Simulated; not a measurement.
# Ag2AsKN4, PBE: a self-consistent calculation at fixed positions

Program: an electronic-structure code (development build), plane waves with its own PAW datasets. The cell is a known structure type with other elements put in, at an estimated volume. It was generated, and needn't be a real material.

## Input

Lengths are in Å, energies in eV and positions fractional. Keys for the starting density, mixing and convergence are left out.

```yaml
crystal:
  lattice:
    - [-2.936904, 2.936904, 3.52311]
    - [2.936904, -2.936904, 3.52311]
    - [2.936904, 2.936904, -3.52311]
  atoms:
    - { symbol: Ag, position: [0.25, 0.75, 0.5] }
    - { symbol: Ag, position: [0.75, 0.25, 0.5] }
    - { symbol: As, position: [0.0, 0.0, 0.0] }
    - { symbol: K, position: [0.5, 0.5, 0.0] }
    - { symbol: "N", position: [0.0315, 0.6965, 0.0] }
    - { symbol: "N", position: [0.3035, 0.3035, 0.335] }
    - { symbol: "N", position: [0.6965, 0.0315, 0.0] }
    - { symbol: "N", position: [0.9685, 0.9685, 0.665] }
kpoints:
  mp_grid: { grid: [4, 4, 4], shift: [0.5, 0.5, 0.5] }
magnetization:
  spin_polarized: false
scf:
  occupations: { method: cold, width: 0.0501 }
  lower_state_search: "off"
hamiltonian:
  pseudopotentials: { kind: paw }
  xc: pbe
basis:
  ecutwfc: 420
```

## Result

- Free energy: -23102.5929 eV per cell, -2887.8241 eV per atom (its zero depends on the PAW datasets)
- Energy extrapolated to zero smearing: -23102.5913 eV per cell
- Valence electrons: 82
- k-points at the start of the run: 11
- Spin: not polarised

Electrons near each atom are the smooth valence density's integral over a sphere (radii in Å: Ag 1.40, As 1.40, K 1.40, N 1.02). The spheres may overlap, only waves up to 11 Å⁻¹ are summed, and the values aren't ionic charges.

| Atom | Electrons |
|---|---|
| Ag 1 | 17.90 |
| Ag 2 | 17.90 |
| As 3 | 16.84 |
| K 4 | 7.90 |
| N 5 | 4.86 |
| N 6 | 4.86 |
| N 7 | 4.86 |
| N 8 | 4.86 |

Long-wave Fourier components of the smooth valence density, as its integral over the cell times exp(-iG·r), in electrons:

| h k l | d, Å | Re | Im |
|---|---|---|---|
| 0 1 0 | 4.512 | 10.9 | 0.00 |
| 0 1 -1 | 4.512 | 10.9 | 0.00 |
| 1 0 0 | 4.512 | 10.9 | 0.00 |
| 1 0 -1 | 4.512 | 10.9 | 0.00 |
| 0 0 1 | 4.153 | -7.97 | 0.00 |
| 1 -1 0 | 4.153 | -7.97 | 0.00 |
| 1 1 -1 | 3.523 | -13.3 | 0.00 |
| 1 -1 1 | 2.937 | 32.6 | 0.00 |
| 1 -1 -1 | 2.937 | 32.6 | 0.00 |
| 0 2 -1 | 2.687 | 36.4 | -9.25 |
| 1 1 0 | 2.687 | 36.4 | 9.25 |
| 1 1 -2 | 2.687 | 36.4 | 9.25 |
| 2 0 -1 | 2.687 | 36.4 | -9.25 |
| 0 1 1 | 2.461 | 2.73 | 6.26 |

This state isn't known to be the ground state.
